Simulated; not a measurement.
# Pt4Si4S2, r2SCAN with spin-orbit coupling: a self-consistent calculation at fixed positions

Program: an electronic-structure code (development build), plane waves with its own PAW datasets. The cell is a known structure type with other elements put in, then strained and with its atoms displaced. It was generated, and needn't be a real material.

## Input

Lengths are in Å, energies in eV and positions fractional. Keys for the starting density, mixing and convergence are left out.

```yaml
crystal:
  lattice:
    - [4.236993, -0.034439, 0.024018]
    - [-0.034439, 4.145701, -0.000486]
    - [0.056344, -0.001139, 9.370328]
  atoms:
    - { symbol: Pt, position: [0.994927, 0.980682, 0.001863] }
    - { symbol: Pt, position: [0.493772, 0.482043, 0.996814] }
    - { symbol: Si, position: [0.995262, 0.982202, 0.47966] }
    - { symbol: Si, position: [0.482442, 0.509409, 0.486137] }
    - { symbol: Pt, position: [0.024744, 0.47019, 0.392153] }
    - { symbol: Pt, position: [0.502979, 0.009996, 0.622803] }
    - { symbol: Si, position: [0.984553, 0.484609, 0.140416] }
    - { symbol: Si, position: [0.516473, 0.003487, 0.869928] }
    - { symbol: S, position: [0.00307, 0.4952, 0.731185] }
    - { symbol: S, position: [0.525624, 0.017919, 0.257941] }
kpoints:
  mp_grid: { grid: [4, 4, 2], shift: [0.5, 0.5, 0.0] }
magnetization:
  noncollinear: true
  spin_orbit: true
scf:
  occupations: { method: fermi_dirac, width: 0.0418 }
hamiltonian:
  pseudopotentials: { kind: paw_fr }
  xc: r2scan
basis:
  ecutwfc: 500
```

## Result

- Free energy: -54413.1845 eV per cell, -5441.3185 eV per atom (its zero depends on the PAW datasets)
- Energy extrapolated to zero smearing: -54413.1726 eV per cell
- Valence electrons: 100
- k-points at the start of the run: 16
- Spin: spinor wavefunctions, with every site's spin moment under 0.01 μB

Electrons near each atom are the smooth valence density's integral over a sphere (radii in Å: Pt 1.40, Si 1.40, S 1.32). The spheres may overlap, only waves up to 11 Å⁻¹ are summed, and the values aren't ionic charges.

| Atom | Electrons |
|---|---|
| Pt 1 | 17.14 |
| Pt 2 | 17.15 |
| Si 3 | 3.95 |
| Si 4 | 3.96 |
| Pt 5 | 17.72 |
| Pt 6 | 17.28 |
| Si 7 | 3.63 |
| Si 8 | 3.86 |
| S 9 | 5.04 |
| S 10 | 5.10 |

Long-wave Fourier components of the smooth valence density, as its integral over the cell times exp(-iG·r), in electrons:

| h k l | d, Å | Re | Im |
|---|---|---|---|
| 0 0 1 | 9.370 | 5.31 | 0.41 |
| 0 0 2 | 4.685 | 27.8 | 0.37 |
| 1 0 0 | 4.236 | -0.10 | -1.19 |
| 0 1 0 | 4.145 | 0.17 | -3.72 |
| 1 0 1 | 3.877 | -1.85 | -11.5 |
| 1 0 -1 | 3.843 | -0.20 | 14.8 |
| 0 1 -1 | 3.791 | 2.25 | -9.80 |
| 0 1 1 | 3.791 | -0.26 | 14.1 |
| 1 0 2 | 3.161 | 3.92 | 17.5 |
| 1 0 -2 | 3.124 | 0.02 | -19.3 |
| 0 0 3 | 3.123 | 32.4 | -1.92 |
| 0 1 -2 | 3.105 | -3.31 | 19.6 |
| 0 1 2 | 3.104 | -0.67 | -19.2 |
| 1 -1 0 | 2.987 | -4.58 | 1.86 |

This state isn't known to be the ground state.
